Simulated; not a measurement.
# Ge2, r2SCAN: a self-consistent calculation at fixed positions

Program: an electronic-structure code (development build), plane waves with its own PAW datasets. The cell matches entry 9011629 of the Crystallography Open Database, at 0.979 times its volume per atom.

## Input

Lengths are in Å, energies in eV and positions fractional. Keys for the starting density, mixing and convergence are left out.

```yaml
crystal:
  lattice:
    - [0.0, 2.80882561, 2.80882561]
    - [2.80882561, 0.0, 2.80882561]
    - [2.80882561, 2.80882561, 0.0]
  atoms:
    - { symbol: Ge, position: [0.0, 0.0, 0.0] }
    - { symbol: Ge, position: [0.25, 0.25, 0.25] }
kpoints:
  mp_grid: { grid: [6, 6, 6], shift: [0.0, 0.0, 0.0] }
magnetization:
  spin_polarized: false
scf:
  occupations: { method: fermi_dirac }
  lower_state_search: "off"
hamiltonian:
  pseudopotentials: { kind: paw }
  xc: r2scan
basis:
  ecutwfc: 500
```

## Result

- Free energy: -8605.7665 eV per cell, -4302.8833 eV per atom (its zero depends on the PAW datasets)
- Energy extrapolated to zero smearing: -8605.7655 eV per cell
- Valence electrons: 28
- k-points at the start of the run: 16
- Spin: not polarised

Electrons near each atom are the smooth valence density's integral over a sphere (radii in Å: Ge 1.40). The spheres may overlap, only waves up to 11 Å⁻¹ are summed, and the values aren't ionic charges.

| Atom | Electrons |
|---|---|
| Ge 1 | 13.12 |
| Ge 2 | 13.12 |

Long-wave Fourier components of the smooth valence density, as its integral over the cell times exp(-iG·r), in electrons:

| h k l | d, Å | Re | Im |
|---|---|---|---|
| 0 0 1 | 3.243 | 10.1 | -10.1 |
| 0 1 0 | 3.243 | 10.1 | -10.1 |
| 1 0 0 | 3.243 | 10.1 | -10.1 |
| 1 1 1 | 3.243 | 10.1 | 10.1 |
| 0 1 -1 | 1.986 | 14.5 | 0.00 |
| 1 0 -1 | 1.986 | 14.5 | 0.00 |
| 1 1 2 | 1.986 | 14.5 | 0.00 |
| 1 -1 0 | 1.986 | 14.5 | 0.00 |
| 1 2 1 | 1.986 | 14.5 | 0.00 |
| 2 1 1 | 1.986 | 14.5 | 0.00 |
| 0 1 2 | 1.694 | 6.25 | 6.25 |
| 0 2 1 | 1.694 | 6.25 | 6.25 |
| 1 0 2 | 1.694 | 6.25 | 6.25 |
| 1 1 -1 | 1.694 | 6.25 | -6.25 |

This state isn't known to be the ground state.
